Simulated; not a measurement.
# Cs4F8O2Te2, a composed functional: a self-consistent calculation at fixed positions

Program: an electronic-structure code (development build), plane waves with its own PAW datasets. The cell is strained, with displaced atoms. It was generated, and needn't be a real material.

## Input

Lengths are in Å, energies in eV and positions fractional. Keys for the starting density, mixing and convergence are left out.

```yaml
crystal:
  lattice:
    - [6.681882, 0.038313, 0.001031]
    - [3.29905, -7.219854, 0.100779]
    - [-0.001105, 0.098219, -7.111678]
  atoms:
    - { symbol: Cs, position: [0.566722, 0.870812, 0.746407] }
    - { symbol: Cs, position: [0.435913, 0.124794, 0.254705] }
    - { symbol: F, position: [0.113247, 0.214808, 0.955216] }
    - { symbol: F, position: [0.892414, 0.782279, 0.450047] }
    - { symbol: F, position: [0.327557, 0.794998, 0.053523] }
    - { symbol: F, position: [0.66904, 0.212334, 0.541172] }
    - { symbol: F, position: [0.896675, 0.783752, 0.054955] }
    - { symbol: F, position: [0.115702, 0.209838, 0.550752] }
    - { symbol: F, position: [0.663021, 0.219326, 0.947703] }
    - { symbol: F, position: [0.329109, 0.788884, 0.452232] }
    - { symbol: Cs, position: [0.246649, 0.512198, 0.753236] }
    - { symbol: Cs, position: [0.761311, 0.484046, 0.248217] }
    - { symbol: O, position: [0.774588, 0.449641, 0.74394] }
    - { symbol: O, position: [0.226372, 0.545421, 0.245285] }
    - { symbol: Te, position: [0.891792, 0.216914, 0.748195] }
    - { symbol: Te, position: [0.116128, 0.783905, 0.251525] }
kpoints:
  mp_grid: { grid: [3, 3, 3], shift: [0.5, 0.0, 0.0] }
magnetization:
  spin_polarized: false
scf:
  occupations: { method: fermi_dirac }
  lower_state_search: "off"
hamiltonian:
  pseudopotentials: { kind: paw }
  xc: { exchange: b88, correlation: none }
basis:
  ecutwfc: 420
```

## Result

- Free energy: -43841.3510 eV per cell, -2740.0844 eV per atom (its zero depends on the PAW datasets)
- Energy extrapolated to zero smearing: -43841.3510 eV per cell
- Valence electrons: 136
- k-points at the start of the run: 14
- Spin: not polarised

Electrons near each atom are the smooth valence density's integral over a sphere (radii in Å: Cs 1.40, F 0.96, O 0.95, Te 1.40). The spheres may overlap, only waves up to 11 Å⁻¹ are summed, and the values aren't ionic charges.

| Atom | Electrons |
|---|---|
| Cs 1 | 6.69 |
| Cs 2 | 6.70 |
| F 3 | 6.70 |
| F 4 | 6.72 |
| F 5 | 6.72 |
| F 6 | 6.70 |
| F 7 | 6.73 |
| F 8 | 6.72 |
| F 9 | 6.71 |
| F 10 | 6.73 |
| Cs 11 | 6.68 |
| Cs 12 | 6.68 |
| O 13 | 5.86 |
| O 14 | 5.82 |
| Te 15 | 14.90 |
| Te 16 | 14.90 |

Long-wave Fourier components of the smooth valence density, as its integral over the cell times exp(-iG·r), in electrons:

| h k l | d, Å | Re | Im |
|---|---|---|---|
| 0 1 0 | 7.237 | 2.91 | -0.30 |
| 0 0 1 | 7.110 | -0.70 | -0.74 |
| 1 0 0 | 6.093 | 18.2 | -1.23 |
| 1 1 0 | 6.040 | 18.8 | -0.54 |
| 0 1 -1 | 5.143 | -34.6 | 0.26 |
| 0 1 1 | 5.003 | 33.1 | -0.48 |
| 1 0 1 | 4.652 | -21.5 | -1.00 |
| 1 1 -1 | 4.631 | -20.7 | 0.45 |
| 1 0 -1 | 4.601 | 21.8 | -0.54 |
| 1 1 1 | 4.576 | 20.4 | 0.01 |
| 1 -1 0 | 3.933 | -23.5 | -1.42 |
| 1 2 0 | 3.890 | -21.6 | -0.61 |
| 0 2 0 | 3.618 | -45.2 | 0.94 |
| 0 0 2 | 3.555 | -8.15 | -0.89 |

This state isn't known to be the ground state.
